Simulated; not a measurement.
# O4S2Cd2Mn2, a composed functional: a self-consistent calculation at fixed positions

Program: an electronic-structure code (development build), plane waves with its own PAW datasets. The cell is a known structure type with other elements put in, then strained and with its atoms displaced. It was generated, and needn't be a real material.

## Input

Lengths are in Å, energies in eV and positions fractional. Keys for the starting density, mixing and convergence are left out.

```yaml
crystal:
  lattice:
    - [6.86769, -0.087424, 0.151222]
    - [-0.047696, 3.719328, 0.037766]
    - [-0.977801, 0.068117, 5.425362]
  atoms:
    - { symbol: O, position: [0.861964, 0.244355, 0.506891] }
    - { symbol: O, position: [0.137434, 0.760369, 0.496179] }
    - { symbol: O, position: [0.396046, 0.233973, 0.555129] }
    - { symbol: O, position: [0.60651, 0.734134, 0.445991] }
    - { symbol: S, position: [0.833094, 0.746617, 0.02573] }
    - { symbol: S, position: [0.178228, 0.251435, 0.959563] }
    - { symbol: Cd, position: [0.920038, 0.753211, 0.662819] }
    - { symbol: Cd, position: [0.092182, 0.245238, 0.335299] }
    - { symbol: Mn, position: [0.600966, 0.246906, 0.317439] }
    - { symbol: Mn, position: [0.399766, 0.752103, 0.699483] }
kpoints:
  mp_grid: { grid: [3, 5, 4], shift: [0.5, 0.5, 0.0] }
magnetization:
  spin_polarized: false
scf:
  occupations: { method: fermi_dirac, width: 0.0191 }
  lower_state_search: "off"
hamiltonian:
  pseudopotentials: { kind: paw }
  xc: { exchange: slater, correlation: pbe }
basis:
  ecutwfc: 420
```

## Result

- Free energy: -27642.9907 eV per cell, -2764.2991 eV per atom (its zero depends on the PAW datasets)
- Energy extrapolated to zero smearing: -27642.9787 eV per cell
- Valence electrons: 106
- k-points at the start of the run: 31
- Spin: not polarised

Electrons near each atom are the smooth valence density's integral over a sphere (radii in Å: O 0.95, S 1.32, Cd 1.40, Mn 1.40). The spheres may overlap, only waves up to 11 Å⁻¹ are summed, and the values aren't ionic charges.

| Atom | Electrons |
|---|---|
| O 1 | 5.70 |
| O 2 | 5.75 |
| O 3 | 5.53 |
| O 4 | 5.52 |
| S 5 | 5.22 |
| S 6 | 5.18 |
| Cd 7 | 19.70 |
| Cd 8 | 19.50 |
| Mn 9 | 14.63 |
| Mn 10 | 14.49 |

Long-wave Fourier components of the smooth valence density, as its integral over the cell times exp(-iG·r), in electrons:

| h k l | d, Å | Re | Im |
|---|---|---|---|
| 1 0 0 | 6.784 | 12.3 | -1.22 |
| 0 0 1 | 5.445 | -39.5 | 0.96 |
| 1 0 -1 | 4.610 | -4.99 | -0.60 |
| 1 0 1 | 3.957 | -0.26 | -0.21 |
| 0 1 0 | 3.718 | 1.52 | 0.03 |
| 2 0 0 | 3.392 | 17.4 | -0.87 |
| 1 -1 0 | 3.291 | 6.11 | -1.52 |
| 1 1 0 | 3.231 | -4.84 | -0.01 |
| 2 0 -1 | 3.103 | 29.0 | 0.14 |
| 0 1 1 | 3.101 | -39.5 | 1.08 |
| 0 1 -1 | 3.041 | 37.0 | 0.79 |
| 1 -1 -1 | 2.941 | -3.08 | 2.77 |
| 1 1 -1 | 2.849 | 2.42 | -1.01 |
| 0 0 2 | 2.722 | -7.52 | 1.53 |

This state isn't known to be the ground state.
